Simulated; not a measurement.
# HgC3F6, LDA +U: a self-consistent calculation at fixed positions

Program: an electronic-structure code (development build), plane waves with its own PAW datasets. The cell is a crystal's, with a point defect. It was generated, and needn't be a real material.

## Input

Lengths are in Å, energies in eV and positions fractional. Keys for the starting density, mixing and convergence are left out.

```yaml
crystal:
  lattice:
    - [4.890915, 0.01606, 0.072622]
    - [-1.651506, 5.619011, -0.150494]
    - [-2.013693, -2.53374, 5.572144]
  atoms:
    - { symbol: Hg, position: [0.005756, 0.960004, 0.992172] }
    - { symbol: C, position: [0.235622, 0.131137, 0.81036] }
    - { symbol: F, position: [0.399179, 0.986035, 0.744237] }
    - { symbol: F, position: [0.60809, 0.992516, 0.260447] }
    - { symbol: C, position: [0.13518, 0.296584, 0.713578] }
    - { symbol: C, position: [0.780979, 0.662912, 0.25504] }
    - { symbol: F, position: [0.327532, 0.408432, 0.589449] }
    - { symbol: F, position: [0.646142, 0.580914, 0.381511] }
    - { symbol: F, position: [0.053806, 0.517641, 0.797989] }
    - { symbol: F, position: [0.977768, 0.544309, 0.209349] }
kpoints:
  mp_grid: { grid: [4, 4, 3], shift: [0.0, 0.5, 0.0] }
magnetization:
  spin_polarized: false
scf:
  occupations: { method: gaussian, width: 0.1534 }
  lower_state_search: "off"
hamiltonian:
  pseudopotentials: { kind: paw }
  xc: lda
  hubbard:
    projectors: all-electron-ortho-atomic
    sites: [{ species: C, l: p, u_eff: 2.26 }]
basis:
  ecutwfc: 420
```

## Result

- Free energy: -18995.6057 eV per cell, -1899.5606 eV per atom (its zero depends on the PAW datasets)
- Energy extrapolated to zero smearing: -18995.6057 eV per cell
- Valence electrons: 74
- k-points at the start of the run: 24
- Spin: not polarised

Electrons near each atom are the smooth valence density's integral over a sphere (radii in Å: Hg 1.40, C 1.06, F 0.96). The spheres may overlap, only waves up to 11 Å⁻¹ are summed, and the values aren't ionic charges.

| Atom | Electrons |
|---|---|
| Hg 1 | 18.39 |
| C 2 | 4.37 |
| F 3 | 6.74 |
| F 4 | 6.54 |
| C 5 | 4.17 |
| C 6 | 4.47 |
| F 7 | 6.63 |
| F 8 | 6.80 |
| F 9 | 6.69 |
| F 10 | 6.75 |

Eigenvalues of the Hubbard occupation matrices (for one spin):

- C 2 2p: 0.36 0.54 0.58
- C 5 2p: 0.29 0.42 0.54
- C 6 2p: 0.23 0.30 0.49

Long-wave Fourier components of the smooth valence density, as its integral over the cell times exp(-iG·r), in electrons:

| h k l | d, Å | Re | Im |
|---|---|---|---|
| 0 0 1 | 5.543 | 10.0 | 2.58 |
| 0 1 0 | 5.075 | 5.41 | 4.33 |
| 0 1 -1 | 4.958 | 9.40 | 1.24 |
| 1 0 -1 | 4.394 | 0.08 | -3.74 |
| 1 0 0 | 4.252 | 13.3 | -4.22 |
| 1 -1 0 | 4.225 | 10.0 | -4.95 |
| 1 -1 -1 | 3.467 | 4.65 | -6.50 |
| 1 -1 1 | 3.263 | 1.54 | -5.28 |
| 1 1 -1 | 3.193 | 9.55 | 2.79 |
| 0 1 1 | 3.130 | 26.4 | 7.15 |
| 0 1 -2 | 3.048 | 13.2 | -1.10 |
| 1 0 -2 | 2.970 | 15.8 | -0.66 |
| 1 0 1 | 2.841 | 38.3 | 1.64 |
| 0 2 -1 | 2.812 | 17.2 | 3.32 |

This state isn't known to be the ground state.
